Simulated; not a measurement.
# Rb2Sc2S4Pr2Zn2, BLYP: a self-consistent calculation at fixed positions

Program: an electronic-structure code (development build), plane waves with its own PAW datasets. The cell is a stack of two films. It was generated, and needn't be a real material.

## Input

Lengths are in Å, energies in eV and positions fractional. Keys for the starting density, mixing and convergence are left out.

```yaml
crystal:
  lattice:
    - [3.64949, -0.040031, 0.035467]
    - [-0.86069, -6.180557, 0.020329]
    - [0.122288, -0.059237, 12.865433]
  atoms:
    - { symbol: Rb, position: [0.375141, 0.868143, 0.189647] }
    - { symbol: Rb, position: [0.851969, 0.804894, 0.496829] }
    - { symbol: Sc, position: [0.670416, 0.41337, 0.044282] }
    - { symbol: Sc, position: [0.062717, 0.349248, 0.357128] }
    - { symbol: S, position: [0.729548, 0.553352, 0.26958] }
    - { symbol: S, position: [0.229422, 0.508578, 0.575374] }
    - { symbol: S, position: [0.063074, 0.204882, 0.115674] }
    - { symbol: S, position: [0.537749, 0.120187, 0.424617] }
    - { symbol: Pr, position: [0.071085, 0.163795, 0.73559] }
    - { symbol: Pr, position: [0.13268, 0.659782, 0.881735] }
    - { symbol: Zn, position: [0.644118, 0.681825, 0.710589] }
    - { symbol: Zn, position: [0.605809, 0.167531, 0.884993] }
kpoints:
  mp_grid: { grid: [5, 3, 2], shift: [0.0, 0.0, 0.0] }
magnetization:
  spin_polarized: false
scf:
  occupations: { method: cold, width: 0.0851 }
  lower_state_search: "off"
hamiltonian:
  pseudopotentials: { kind: paw }
  xc: blyp
basis:
  ecutwfc: 420
```

## Result

- Free energy: -35038.1457 eV per cell, -2919.8455 eV per atom (its zero depends on the PAW datasets)
- Energy extrapolated to zero smearing: -35038.1345 eV per cell
- Valence electrons: 114
- k-points at the start of the run: 16
- Spin: not polarised

Electrons near each atom are the smooth valence density's integral over a sphere (radii in Å: Rb 1.40, Sc 1.40, S 1.32, Pr 1.40, Zn 1.40). The spheres may overlap, only waves up to 11 Å⁻¹ are summed, and the values aren't ionic charges.

| Atom | Electrons |
|---|---|
| Rb 1 | 7.62 |
| Rb 2 | 7.70 |
| Sc 3 | 9.80 |
| Sc 4 | 9.81 |
| S 5 | 5.57 |
| S 6 | 5.36 |
| S 7 | 5.50 |
| S 8 | 5.50 |
| Pr 9 | 10.54 |
| Pr 10 | 10.52 |
| Zn 11 | 11.27 |
| Zn 12 | 11.43 |

Long-wave Fourier components of the smooth valence density, as its integral over the cell times exp(-iG·r), in electrons:

| h k l | d, Å | Re | Im |
|---|---|---|---|
| 0 0 1 | 12.863 | 5.38 | 10.8 |
| 0 0 2 | 6.432 | -8.15 | 10.0 |
| 0 1 0 | 6.189 | -10.2 | -6.39 |
| 0 1 1 | 5.597 | -7.13 | -5.75 |
| 0 1 -1 | 5.558 | 4.48 | -10.3 |
| 0 1 2 | 4.480 | 6.94 | -2.78 |
| 0 1 -2 | 4.440 | -12.7 | -6.33 |
| 0 0 3 | 4.288 | -2.72 | -7.36 |
| 1 0 0 | 3.620 | 0.40 | 8.67 |
| 0 1 3 | 3.540 | -26.9 | -10.4 |
| 0 1 -3 | 3.510 | -5.95 | -5.90 |
| 1 0 1 | 3.503 | -11.5 | 0.39 |
| 1 0 -1 | 3.466 | -4.13 | 4.40 |
| 1 -1 0 | 3.313 | -2.58 | 0.87 |

This state isn't known to be the ground state.
